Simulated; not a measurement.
# BaMg2Li2B2, r2SCAN: a self-consistent calculation at fixed positions

Program: an electronic-structure code (development build), plane waves with its own PAW datasets. The cell is a known structure type with other elements put in, then strained and with its atoms displaced. It was generated, and needn't be a real material.

## Input

Lengths are in Å, energies in eV and positions fractional. Keys for the starting density, mixing and convergence are left out.

```yaml
crystal:
  lattice:
    - [2.238985, 3.750685, -0.020346]
    - [-2.129706, 3.687592, 0.029187]
    - [-2.260091, 1.217846, 8.354052]
  atoms:
    - { symbol: Ba, position: [0.016595, 0.965244, 0.012035] }
    - { symbol: Mg, position: [0.852726, 0.301624, 0.583361] }
    - { symbol: Mg, position: [0.130786, 0.708511, 0.432916] }
    - { symbol: Li, position: [0.471523, 0.118215, 0.30062] }
    - { symbol: Li, position: [0.572065, 0.876805, 0.706148] }
    - { symbol: B, position: [0.750727, 0.514309, 0.262375] }
    - { symbol: B, position: [0.229615, 0.472987, 0.720437] }
kpoints:
  mp_grid: { grid: [5, 5, 2], shift: [0.5, 0.0, 0.5] }
magnetization:
  spin_polarized: false
scf:
  occupations: { method: fermi_dirac }
  lower_state_search: "off"
hamiltonian:
  pseudopotentials: { kind: paw }
  xc: r2scan
basis:
  ecutwfc: 500
```

## Result

- Free energy: -10537.8627 eV per cell, -1505.4090 eV per atom (its zero depends on the PAW datasets)
- Energy extrapolated to zero smearing: -10537.7829 eV per cell
- Valence electrons: 42
- k-points at the start of the run: 25
- Spin: not polarised

Electrons near each atom are the smooth valence density's integral over a sphere (radii in Å: Ba 1.40, Mg 1.40, Li 1.40, B 1.15). The spheres may overlap, only waves up to 11 Å⁻¹ are summed, and the values aren't ionic charges.

| Atom | Electrons |
|---|---|
| Ba 1 | 7.37 |
| Mg 2 | 9.02 |
| Mg 3 | 9.04 |
| Li 4 | 2.82 |
| Li 5 | 2.84 |
| B 6 | 2.31 |
| B 7 | 2.36 |

Long-wave Fourier components of the smooth valence density, as its integral over the cell times exp(-iG·r), in electrons:

| h k l | d, Å | Re | Im |
|---|---|---|---|
| 0 0 1 | 8.326 | -10.6 | 0.22 |
| 0 0 2 | 4.163 | 6.94 | -2.10 |
| 1 0 0 | 3.760 | 11.1 | 0.58 |
| 0 1 1 | 3.689 | 12.8 | -0.12 |
| 1 1 0 | 3.676 | 8.67 | 1.12 |
| 1 0 -1 | 3.667 | -0.15 | -0.80 |
| 1 1 1 | 3.566 | 2.22 | -0.74 |
| 0 1 0 | 3.544 | -0.61 | 1.01 |
| 1 0 1 | 3.229 | -6.62 | -0.31 |
| 0 1 2 | 3.224 | -7.79 | 2.58 |
| 1 1 -1 | 3.191 | -6.33 | 0.01 |
| 1 0 -2 | 3.059 | 2.86 | -0.62 |
| 1 1 2 | 2.987 | 1.34 | 0.22 |
| 0 1 -1 | 2.954 | 2.23 | 0.99 |

This state isn't known to be the ground state.
